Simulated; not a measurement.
# Si4Bi4, r2SCAN: a self-consistent calculation at fixed positions

Program: an electronic-structure code (development build), plane waves with its own PAW datasets. The cell is a known structure type with other elements put in, at an estimated volume, with no exact symmetry. It was generated, and needn't be a real material.

## Input

Lengths are in Å, energies in eV and positions fractional. Keys for the starting density, mixing and convergence are left out.

```yaml
crystal:
  lattice:
    - [8.1104827, -0.01690194, 0.05945981]
    - [-0.00819657, 3.85711288, 0.00682386]
    - [0.04292485, 0.01015842, 5.87466911]
  atoms:
    - { symbol: Si, position: [0.033992, 0.329397, 0.588409] }
    - { symbol: Si, position: [0.440621, 0.745856, 0.099478] }
    - { symbol: Si, position: [0.506695, 0.269537, 0.857567] }
    - { symbol: Si, position: [0.975862, 0.770948, 0.417028] }
    - { symbol: Bi, position: [0.186264, 0.25506, 0.081449] }
    - { symbol: Bi, position: [0.321437, 0.79377, 0.634305] }
    - { symbol: Bi, position: [0.694581, 0.295905, 0.357332] }
    - { symbol: Bi, position: [0.810393, 0.788492, 0.875792] }
kpoints:
  mp_grid: { grid: [3, 5, 3], shift: [0.0, 0.0, 0.5] }
magnetization:
  spin_polarized: false
scf:
  occupations: { method: fermi_dirac }
  lower_state_search: "off"
hamiltonian:
  pseudopotentials: { kind: paw }
  xc: r2scan
basis:
  ecutwfc: 500
```

## Result

- Free energy: -52194.6305 eV per cell, -6524.3288 eV per atom (its zero depends on the PAW datasets)
- Energy extrapolated to zero smearing: -52194.5660 eV per cell
- Valence electrons: 76
- k-points at the start of the run: 23
- Spin: not polarised

Electrons near each atom are the smooth valence density's integral over a sphere (radii in Å: Si 1.40, Bi 1.40). The spheres may overlap, only waves up to 11 Å⁻¹ are summed, and the values aren't ionic charges.

| Atom | Electrons |
|---|---|
| Si 1 | 3.58 |
| Si 2 | 3.33 |
| Si 3 | 3.37 |
| Si 4 | 3.57 |
| Bi 5 | 12.83 |
| Bi 6 | 12.87 |
| Bi 7 | 12.76 |
| Bi 8 | 12.75 |

Long-wave Fourier components of the smooth valence density, as its integral over the cell times exp(-iG·r), in electrons:

| h k l | d, Å | Re | Im |
|---|---|---|---|
| 1 0 0 | 8.110 | -0.07 | -0.65 |
| 0 0 1 | 5.874 | 2.81 | 2.86 |
| 1 0 1 | 4.791 | 8.34 | -2.39 |
| 1 0 -1 | 4.724 | 1.80 | -1.62 |
| 2 0 0 | 4.055 | -21.6 | 2.09 |
| 0 1 0 | 3.857 | 0.97 | -0.01 |
| 1 -1 0 | 3.489 | 0.55 | -1.38 |
| 1 1 0 | 3.478 | -0.20 | -2.99 |
| 2 0 1 | 3.360 | -18.3 | -1.23 |
| 2 0 -1 | 3.314 | 13.0 | -1.59 |
| 0 1 1 | 3.229 | -18.0 | 2.84 |
| 0 1 -1 | 3.219 | 20.9 | -6.48 |
| 1 1 1 | 3.005 | -19.5 | 0.45 |
| 1 -1 1 | 3.004 | 18.8 | 5.42 |

This state isn't known to be the ground state.
